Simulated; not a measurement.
# Co2S2TlGa4Ni2Y2, PBE: a self-consistent calculation at fixed positions

Program: an electronic-structure code (development build), plane waves with its own PAW datasets. The cell is a stack of two films. It was generated, and needn't be a real material.

## Input

Lengths are in Å, energies in eV and positions fractional. Keys for the starting density, mixing and convergence are left out.

```yaml
crystal:
  lattice:
    - [6.961774, 0.008989, -0.046331]
    - [-0.505352, 3.932283, -0.032544]
    - [-0.060175, -0.082229, 8.950932]
  atoms:
    - { symbol: Co, position: [0.823213, 0.012536, 0.301721] }
    - { symbol: Co, position: [0.718709, 0.423459, 0.107349] }
    - { symbol: S, position: [0.896236, 0.019633, 0.050699] }
    - { symbol: S, position: [0.60591, 0.288345, 0.351647] }
    - { symbol: Tl, position: [0.272546, 0.757052, 0.170703] }
    - { symbol: Ga, position: [0.676465, 0.253361, 0.575224] }
    - { symbol: Ga, position: [0.204216, 0.752649, 0.817678] }
    - { symbol: Ga, position: [0.818384, 0.726899, 0.829428] }
    - { symbol: Ga, position: [0.340045, 0.327977, 0.570931] }
    - { symbol: Ni, position: [0.53095, 0.790343, 0.618602] }
    - { symbol: Ni, position: [0.985632, 0.291063, 0.723971] }
    - { symbol: "Y", position: [0.479636, 0.219894, 0.875793] }
    - { symbol: "Y", position: [0.994596, 0.780797, 0.510848] }
kpoints:
  mp_grid: { grid: [3, 5, 2], shift: [0.5, 0.0, 0.0] }
magnetization:
  spin_polarized: false
scf:
  occupations: { method: gaussian, width: 0.2109 }
  lower_state_search: "off"
hamiltonian:
  pseudopotentials: { kind: paw }
  xc: pbe
basis:
  ecutwfc: 420
```

## Result

- Free energy: -58008.4786 eV per cell, -4462.1907 eV per atom (its zero depends on the PAW datasets)
- Energy extrapolated to zero smearing: -58008.3631 eV per cell
- Valence electrons: 169
- k-points at the start of the run: 16
- Spin: not polarised

Electrons near each atom are the smooth valence density's integral over a sphere (radii in Å: Co 1.39, S 1.32, Tl 1.40, Ga 1.40, Ni 1.38, Y 1.40). The spheres may overlap, only waves up to 11 Å⁻¹ are summed, and the values aren't ionic charges.

| Atom | Electrons |
|---|---|
| Co 1 | 16.96 |
| Co 2 | 16.65 |
| S 3 | 5.42 |
| S 4 | 5.72 |
| Tl 5 | 11.18 |
| Ga 6 | 13.05 |
| Ga 7 | 12.18 |
| Ga 8 | 12.25 |
| Ga 9 | 12.29 |
| Ni 10 | 18.09 |
| Ni 11 | 17.75 |
| Y 12 | 9.05 |
| Y 13 | 9.06 |

Long-wave Fourier components of the smooth valence density, as its integral over the cell times exp(-iG·r), in electrons:

| h k l | d, Å | Re | Im |
|---|---|---|---|
| 0 0 1 | 8.949 | -14.4 | 27.4 |
| 1 0 0 | 6.905 | -0.62 | 29.0 |
| 1 0 -1 | 5.509 | -5.15 | -0.72 |
| 1 0 1 | 5.426 | 23.0 | 0.37 |
| 0 0 2 | 4.475 | -17.6 | -26.2 |
| 0 1 0 | 3.932 | 0.88 | -1.85 |
| 1 0 -2 | 3.782 | -23.2 | -19.7 |
| 1 0 2 | 3.729 | -18.4 | 18.3 |
| 0 1 -1 | 3.625 | -7.15 | 17.3 |
| 1 -1 0 | 3.619 | -10.9 | 2.05 |
| 0 1 1 | 3.576 | -10.4 | -1.91 |
| 2 0 0 | 3.453 | -11.4 | 9.92 |
| 1 -1 1 | 3.366 | -12.6 | -22.1 |
| 1 -1 -1 | 3.345 | -0.58 | -18.2 |

This state isn't known to be the ground state.
